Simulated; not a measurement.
# Yb2Au2Sb2, a composed functional: a self-consistent calculation at fixed positions

Program: an electronic-structure code (development build), plane waves with its own PAW datasets. The cell matches entry 1510287 of the Crystallography Open Database, at 1.046 times its volume per atom.

## Input

Lengths are in Å, energies in eV and positions fractional. Keys for the starting density, mixing and convergence are left out.

```yaml
crystal:
  lattice:
    - [4.519245, 0.0, 0.0]
    - [-2.259622, 3.913786, 0.0]
    - [0.0, 0.0, 8.115759]
  atoms:
    - { symbol: Yb, position: [0.0, 0.0, 0.25], spin: 1.0 }
    - { symbol: Yb, position: [0.0, 0.0, 0.75], spin: 1.0 }
    - { symbol: Au, position: [0.3333, 0.6667, 0.044] }
    - { symbol: Au, position: [0.6666, 0.3333, 0.544] }
    - { symbol: Sb, position: [0.3333, 0.6667, 0.48] }
    - { symbol: Sb, position: [0.6666, 0.3333, 0.98] }
kpoints:
  mp_grid: { grid: [3, 3, 1], shift: [0, 0, 0] }
magnetization:
  spin_polarized: true
scf:
  occupations: { method: gaussian, width: 0.2333 }
hamiltonian:
  pseudopotentials: { kind: paw }
  xc:
    exchange: pbe
    correlation: pbe
    exx: { coeff: 0.485, omega: 0.271 }
basis:
  ecutwfc: 420
```

## Result

The hybrid ran on the mesh above. Its free energy and density were then corrected to a 5×5×3 mesh, by adding the change that a PBE run showed between the two meshes.

- Free energy: -66887.4023 eV per cell, -11147.9004 eV per atom (its zero depends on the PAW datasets)
- Valence electrons: 116
- k-points at the start of the run: 4
- Spin: collinear, with every site's spin moment under 0.01 μB

Electrons near each atom are the smooth valence density's integral over a sphere (radii in Å: Yb 1.40, Au 1.40, Sb 1.40). The spheres may overlap, only waves up to 11 Å⁻¹ are summed, and the values aren't ionic charges.

| Atom | Electrons |
|---|---|
| Yb 1 | 22.11 |
| Yb 2 | 22.11 |
| Au 3 | 18.06 |
| Au 4 | 18.06 |
| Sb 5 | 13.35 |
| Sb 6 | 13.35 |

Long-wave Fourier components of the smooth valence density, as its integral over the cell times exp(-iG·r), in electrons:

| h k l | d, Å | Re | Im |
|---|---|---|---|
| 0 0 2 | 4.058 | 7.60 | -9.75 |
| 0 1 0 | 3.914 | 12.6 | 0.00 |
| 1 0 0 | 3.914 | 12.6 | -0.01 |
| 1 -1 0 | 3.914 | 12.6 | -0.01 |
| 0 1 1 | 3.525 | 8.53 | 4.88 |
| 0 1 -1 | 3.525 | -8.53 | 4.88 |
| 1 0 1 | 3.525 | -8.53 | -4.88 |
| 1 0 -1 | 3.525 | 8.53 | -4.87 |
| 1 -1 1 | 3.525 | 8.53 | 4.88 |
| 1 -1 -1 | 3.525 | -8.53 | 4.87 |
| 0 1 2 | 2.817 | -49.5 | 3.66 |
| 0 1 -2 | 2.817 | -49.5 | -3.66 |
| 1 0 2 | 2.817 | -49.5 | 3.66 |
| 1 0 -2 | 2.817 | -49.5 | -3.67 |

This state isn't known to be the ground state.
